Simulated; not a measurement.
# B2Cl6, Hartree-Fock: a self-consistent calculation at fixed positions

Program: an electronic-structure code (development build), plane waves with its own PAW datasets. The cell is a known structure type with other elements put in, at an estimated volume. It was generated, and needn't be a real material.

## Input

Lengths are in Å, energies in eV and positions fractional. Keys for the starting density, mixing and convergence are left out.

```yaml
crystal:
  lattice:
    - [6.170545, 0.0, 0.0]
    - [-3.085273, 5.343849, 0.0]
    - [0.0, 0.0, 6.569927]
  atoms:
    - { symbol: B, position: [0.3333, 0.6667, 0.25] }
    - { symbol: B, position: [0.6666, 0.3333, 0.75] }
    - { symbol: Cl, position: [0.04715, 0.36314, 0.25] }
    - { symbol: Cl, position: [0.68401, 0.04715, 0.75] }
    - { symbol: Cl, position: [0.63686, 0.68401, 0.25] }
    - { symbol: Cl, position: [0.95285, 0.63686, 0.75] }
    - { symbol: Cl, position: [0.31599, 0.95285, 0.25] }
    - { symbol: Cl, position: [0.36314, 0.31599, 0.75] }
kpoints:
  mp_grid: { grid: [2, 2, 2], shift: [0, 0, 0] }
magnetization:
  spin_polarized: false
scf:
  occupations: { method: gaussian, width: 0.2005 }
hamiltonian:
  pseudopotentials: { kind: paw }
  xc: hf
basis:
  ecutwfc: 420
```

## Result

The hybrid ran on the mesh above. Its free energy and density were then corrected to a 4×4×3 mesh, by adding the change that a PBE run showed between the two meshes.

- Free energy: -6701.7487 eV per cell, -837.7186 eV per atom (its zero depends on the PAW datasets)
- Valence electrons: 48
- k-points at the start of the run: 8
- Spin: not polarised

Electrons near each atom are the smooth valence density's integral over a sphere (radii in Å: B 1.15, Cl 1.28). The spheres may overlap, only waves up to 11 Å⁻¹ are summed, and the values aren't ionic charges.

| Atom | Electrons |
|---|---|
| B 1 | 3.00 |
| B 2 | 3.00 |
| Cl 3 | 6.32 |
| Cl 4 | 6.32 |
| Cl 5 | 6.32 |
| Cl 6 | 6.32 |
| Cl 7 | 6.32 |
| Cl 8 | 6.32 |

Long-wave Fourier components of the smooth valence density, as its integral over the cell times exp(-iG·r), in electrons:

| h k l | d, Å | Re | Im |
|---|---|---|---|
| 1 -1 0 | 5.344 | -3.13 | 0.00 |
| 0 1 0 | 5.344 | -3.13 | 0.00 |
| 1 0 0 | 5.344 | -3.13 | 0.00 |
| 1 -1 1 | 4.146 | 7.28 | 0.00 |
| 1 -1 -1 | 4.146 | -7.28 | 0.00 |
| 0 1 1 | 4.146 | 7.28 | 0.00 |
| 0 1 -1 | 4.146 | -7.28 | 0.00 |
| 1 0 1 | 4.146 | -7.28 | 0.00 |
| 1 0 -1 | 4.146 | 7.28 | 0.00 |
| 0 0 2 | 3.285 | -25.9 | 0.00 |
| 1 -2 0 | 3.085 | -7.94 | 0.00 |
| 2 -1 0 | 3.085 | -7.94 | 0.00 |
| 1 1 0 | 3.085 | -7.94 | 0.00 |
| 1 -1 2 | 2.799 | 1.81 | 0.00 |

This state isn't known to be the ground state.
